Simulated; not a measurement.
# Ti2As2Te2, a composed functional: a self-consistent calculation at fixed positions

Program: an electronic-structure code (development build), plane waves with its own PAW datasets. The cell is strained, with displaced atoms. It was generated, and needn't be a real material.

## Input

Lengths are in Å, energies in eV and positions fractional. Keys for the starting density, mixing and convergence are left out.

```yaml
crystal:
  lattice:
    - [-0.083174, 5.23666, -0.014665]
    - [3.652644, -0.056615, -0.094799]
    - [1.95446, 2.607895, -6.435797]
  atoms:
    - { symbol: Ti, position: [0.101838, 0.679591, 0.774238] }
    - { symbol: Ti, position: [0.901027, 0.353231, 0.246162] }
    - { symbol: As, position: [0.228976, 0.993828, 0.021032] }
    - { symbol: As, position: [0.752126, 0.909205, 0.032526] }
    - { symbol: Te, position: [0.320654, 0.415896, 0.404967] }
    - { symbol: Te, position: [0.724992, 0.686007, 0.564178] }
kpoints:
  mp_grid: { grid: [4, 5, 3], shift: [0.5, 0.5, 0.0] }
magnetization:
  spin_polarized: false
scf:
  occupations: { method: gaussian, width: 0.0337 }
  lower_state_search: "off"
hamiltonian:
  pseudopotentials: { kind: paw }
  xc: { exchange: r2scan, correlation: pbesol }
basis:
  ecutwfc: 500
```

## Result

- Free energy: -28767.9588 eV per cell, -4794.6598 eV per atom (its zero depends on the PAW datasets)
- Energy extrapolated to zero smearing: -28767.9588 eV per cell
- Valence electrons: 86
- k-points at the start of the run: 30
- Spin: not polarised

Electrons near each atom are the smooth valence density's integral over a sphere (radii in Å: Ti 1.40, As 1.40, Te 1.40). The spheres may overlap, only waves up to 11 Å⁻¹ are summed, and the values aren't ionic charges.

| Atom | Electrons |
|---|---|
| Ti 1 | 10.77 |
| Ti 2 | 11.09 |
| As 3 | 14.28 |
| As 4 | 14.34 |
| Te 5 | 14.23 |
| Te 6 | 14.28 |

Long-wave Fourier components of the smooth valence density, as its integral over the cell times exp(-iG·r), in electrons:

| h k l | d, Å | Re | Im |
|---|---|---|---|
| 0 0 1 | 6.374 | 4.16 | -7.02 |
| 1 0 1 | 4.854 | 10.3 | -1.07 |
| 1 0 0 | 4.831 | 9.94 | 1.09 |
| 0 1 1 | 3.557 | 11.5 | 4.40 |
| 0 1 0 | 3.459 | -1.30 | 11.5 |
| 1 0 2 | 3.310 | 5.41 | 1.25 |
| 1 0 -1 | 3.288 | 6.95 | -3.65 |
| 0 0 2 | 3.187 | 15.4 | -2.91 |
| 1 -1 0 | 3.038 | 10.2 | 0.08 |
| 1 1 1 | 2.949 | -1.93 | -3.82 |
| 0 1 2 | 2.843 | 28.7 | -2.21 |
| 1 -1 -1 | 2.786 | -18.0 | -2.97 |
| 1 1 2 | 2.725 | -22.2 | 5.46 |
| 1 -1 1 | 2.701 | 0.37 | -5.40 |

This state isn't known to be the ground state.
